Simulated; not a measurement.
# NdIr3, LDA: a self-consistent calculation at fixed positions

Program: an electronic-structure code (development build), plane waves with its own PAW datasets. The cell is a crystal's, with a point defect. It was generated, and needn't be a real material.

## Input

Lengths are in Å, energies in eV and positions fractional. Keys for the starting density, mixing and convergence are left out.

```yaml
crystal:
  lattice:
    - [3.937449, 0.005345, 0.009722]
    - [0.005345, 3.924412, -0.000218]
    - [0.009722, -0.000218, 3.920835]
  symmetry: { detect: false, time_reversal: true }
  atoms:
    - { symbol: Nd, position: [0.001345, 0.525256, 0.498956], spin: 3.0 }
    - { symbol: Ir, position: [0.535806, 0.991957, 0.510965], spin: 1.0 }
    - { symbol: Ir, position: [0.518769, 0.465285, 0.980198], spin: 1.0 }
    - { symbol: Ir, position: [0.014649, 0.035933, 0.01917], spin: 1.0 }
kpoints:
  mp_grid: { grid: [5, 5, 5], shift: [0.0, 0.5, 0.0] }
magnetization:
  spin_polarized: true
scf:
  occupations: { method: fermi_dirac }
  lower_state_search: "off"
hamiltonian:
  pseudopotentials: { kind: paw }
  xc: lda
basis:
  ecutwfc: 420
```

## Result

- Free energy: -42134.9502 eV per cell, -10533.7376 eV per atom (its zero depends on the PAW datasets)
- Energy extrapolated to zero smearing: -42134.7915 eV per cell
- Valence electrons: 65
- k-points at the start of the run: 63
- Spin: collinear
- Total spin moment of the cell: about 2.0 μB

Electrons near each atom are the smooth valence density's integral over a sphere (radii in Å: Nd 1.40, Ir 1.40). The spheres may overlap, only waves up to 11 Å⁻¹ are summed, and the values aren't ionic charges. The spin moments are the program's own, from other spheres that don't overlap.

| Atom | Electrons | Spin moment, μB |
|---|---|---|
| Nd 1 | 12.31 | 2.37 |
| Ir 2 | 16.29 | -0.17 |
| Ir 3 | 16.31 | -0.15 |
| Ir 4 | 16.30 | -0.16 |

Long-wave Fourier components of the smooth valence density, as the integral over the cell of the density times exp(-iG·r), in electrons:

| h k l | d, Å | Re | Im |
|---|---|---|---|
| 1 0 0 | 3.937 | -3.12 | 3.00 |
| 0 1 0 | 3.924 | 3.54 | -3.40 |
| 0 0 1 | 3.921 | 3.30 | 0.84 |
| 1 0 1 | 2.785 | 2.69 | -4.69 |
| 1 1 0 | 2.783 | 3.01 | 0.61 |
| 1 -1 0 | 2.776 | 3.11 | -0.18 |
| 0 1 -1 | 2.774 | -3.32 | -3.89 |
| 0 1 1 | 2.773 | -3.37 | -6.94 |
| 1 0 -1 | 2.771 | 3.44 | 1.12 |
| 1 1 1 | 2.273 | 24.1 | -3.77 |
| 1 -1 1 | 2.269 | 24.5 | -3.12 |
| 1 1 -1 | 2.266 | 24.8 | -2.98 |
| 1 -1 -1 | 2.262 | 23.8 | -2.20 |
| 2 0 0 | 1.969 | 18.6 | -4.74 |

This state isn't known to be the ground state. An open f shell has many self-consistent states, and a run often ends in a higher one.
